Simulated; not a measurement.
# ZnCu2N2, PBE: a self-consistent calculation at fixed positions

Program: an electronic-structure code (development build), plane waves with its own PAW datasets. The cell is a known structure type with other elements put in, then strained and with its atoms displaced. It was generated, and needn't be a real material.

## Input

Lengths are in Å, energies in eV and positions fractional. Keys for the starting density, mixing and convergence are left out.

```yaml
crystal:
  lattice:
    - [-0.033034, 3.177498, 0.034212]
    - [3.115355, -0.033034, 0.051518]
    - [1.45017, 1.511808, -5.531412]
  atoms:
    - { symbol: Zn, position: [0.008641, 0.006117, 0.99728] }
    - { symbol: Cu, position: [0.29832, 0.340735, 0.333544] }
    - { symbol: Cu, position: [0.713075, 0.672387, 0.661694] }
    - { symbol: "N", position: [0.15706, 0.096375, 0.717167] }
    - { symbol: "N", position: [0.867928, 0.858116, 0.282842] }
kpoints:
  mp_grid: { grid: [6, 6, 3], shift: [0.0, 0.0, 0.5] }
magnetization:
  spin_polarized: false
scf:
  occupations: { method: cold, width: 0.0222 }
  lower_state_search: "off"
hamiltonian:
  pseudopotentials: { kind: paw }
  xc: pbe
basis:
  ecutwfc: 420
```

## Result

- Free energy: -17331.5294 eV per cell, -3466.3059 eV per atom (its zero depends on the PAW datasets)
- Energy extrapolated to zero smearing: -17331.5293 eV per cell
- Valence electrons: 60
- k-points at the start of the run: 56
- Spin: not polarised

Electrons near each atom are the smooth valence density's integral over a sphere (radii in Å: Zn 1.40, Cu 1.40, N 1.02). The spheres may overlap, only waves up to 11 Å⁻¹ are summed, and the values aren't ionic charges.

| Atom | Electrons |
|---|---|
| Zn 1 | 13.48 |
| Cu 2 | 18.56 |
| Cu 3 | 18.61 |
| N 4 | 5.05 |
| N 5 | 5.01 |

Long-wave Fourier components of the smooth valence density, as its integral over the cell times exp(-iG·r), in electrons:

| h k l | d, Å | Re | Im |
|---|---|---|---|
| 0 0 1 | 5.571 | -9.14 | -0.09 |
| 1 0 0 | 3.073 | 4.99 | -0.53 |
| 1 0 1 | 3.037 | -7.32 | -0.24 |
| 0 1 0 | 3.025 | -1.30 | 1.01 |
| 0 1 1 | 2.973 | -2.13 | 0.70 |
| 0 0 2 | 2.785 | -11.1 | -0.12 |
| 1 0 -1 | 2.441 | 27.5 | -1.41 |
| 0 1 -1 | 2.426 | 28.9 | -2.52 |
| 1 0 2 | 2.388 | 27.7 | 0.09 |
| 0 1 2 | 2.348 | 27.7 | -1.04 |
| 1 -1 0 | 2.248 | 35.7 | -1.03 |
| 1 1 1 | 2.200 | 35.3 | -1.70 |
| 1 -1 1 | 2.091 | -0.08 | -0.08 |
| 1 -1 -1 | 2.079 | -11.8 | 0.28 |

This state isn't known to be the ground state.
